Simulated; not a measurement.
# Pd2Rb2I6, a composed functional: a self-consistent calculation at fixed positions

Program: an electronic-structure code (development build), plane waves with its own PAW datasets. The cell is a known structure type with other elements put in, then strained and with its atoms displaced. It was generated, and needn't be a real material.

## Input

Lengths are in Å, energies in eV and positions fractional. Keys for the starting density, mixing and convergence are left out.

```yaml
crystal:
  lattice:
    - [3.40435, 3.958068, 5.80752]
    - [3.485892, -3.997, 5.787098]
    - [8.615217, -0.089693, 0.171288]
  atoms:
    - { symbol: Pd, position: [0.981906, 0.019395, 0.024161] }
    - { symbol: Pd, position: [0.498838, 0.49576, 0.520352] }
    - { symbol: Rb, position: [0.746485, 0.733855, 0.77246] }
    - { symbol: Rb, position: [0.249418, 0.276468, 0.234359] }
    - { symbol: I, position: [0.280149, 0.783433, 0.15826] }
    - { symbol: I, position: [0.211687, 0.691595, 0.799027] }
    - { symbol: I, position: [0.724716, 0.20696, 0.829924] }
    - { symbol: I, position: [0.817209, 0.26053, 0.16806] }
    - { symbol: I, position: [0.754869, 0.678586, 0.346363] }
    - { symbol: I, position: [0.284944, 0.267693, 0.67173] }
kpoints:
  mp_grid: { grid: [3, 3, 3], shift: [0.5, 0.0, 0.5] }
magnetization:
  spin_polarized: false
scf:
  occupations: { method: fermi_dirac, width: 0.1105 }
  lower_state_search: "off"
hamiltonian:
  pseudopotentials: { kind: paw }
  xc: { exchange: rpbe, correlation: lda }
basis:
  ecutwfc: 420
```

## Result

- Free energy: -66200.4546 eV per cell, -6620.0455 eV per atom (its zero depends on the PAW datasets)
- Energy extrapolated to zero smearing: -66200.3504 eV per cell
- Valence electrons: 156
- k-points at the start of the run: 14
- Spin: not polarised

Electrons near each atom are the smooth valence density's integral over a sphere (radii in Å: Pd 1.40, Rb 1.40, I 1.40). The spheres may overlap, only waves up to 11 Å⁻¹ are summed, and the values aren't ionic charges.

| Atom | Electrons |
|---|---|
| Pd 1 | 17.52 |
| Pd 2 | 17.19 |
| Rb 3 | 7.46 |
| Rb 4 | 7.45 |
| I 5 | 15.18 |
| I 6 | 15.12 |
| I 7 | 15.16 |
| I 8 | 15.33 |
| I 9 | 15.19 |
| I 10 | 15.17 |

Long-wave Fourier components of the smooth valence density, as its integral over the cell times exp(-iG·r), in electrons:

| h k l | d, Å | Re | Im |
|---|---|---|---|
| 0 0 1 | 7.317 | 13.8 | 2.38 |
| 1 0 0 | 6.551 | 1.45 | 1.23 |
| 0 1 0 | 6.516 | -9.52 | -4.45 |
| 1 1 1 | 6.459 | 5.10 | -1.59 |
| 0 1 1 | 5.879 | 45.3 | -7.34 |
| 1 0 1 | 5.765 | 45.2 | -7.34 |
| 1 1 0 | 5.728 | 42.0 | 1.38 |
| 1 0 -1 | 4.309 | 19.8 | 10.2 |
| 1 1 2 | 4.271 | 14.1 | -18.0 |
| 0 1 -1 | 4.244 | 25.1 | -0.30 |
| 1 -1 0 | 3.977 | 12.8 | 3.51 |
| 1 2 1 | 3.923 | 15.8 | -14.6 |
| 2 1 1 | 3.904 | 11.2 | 1.94 |
| 0 1 2 | 3.736 | -14.6 | -6.40 |

This state isn't known to be the ground state.
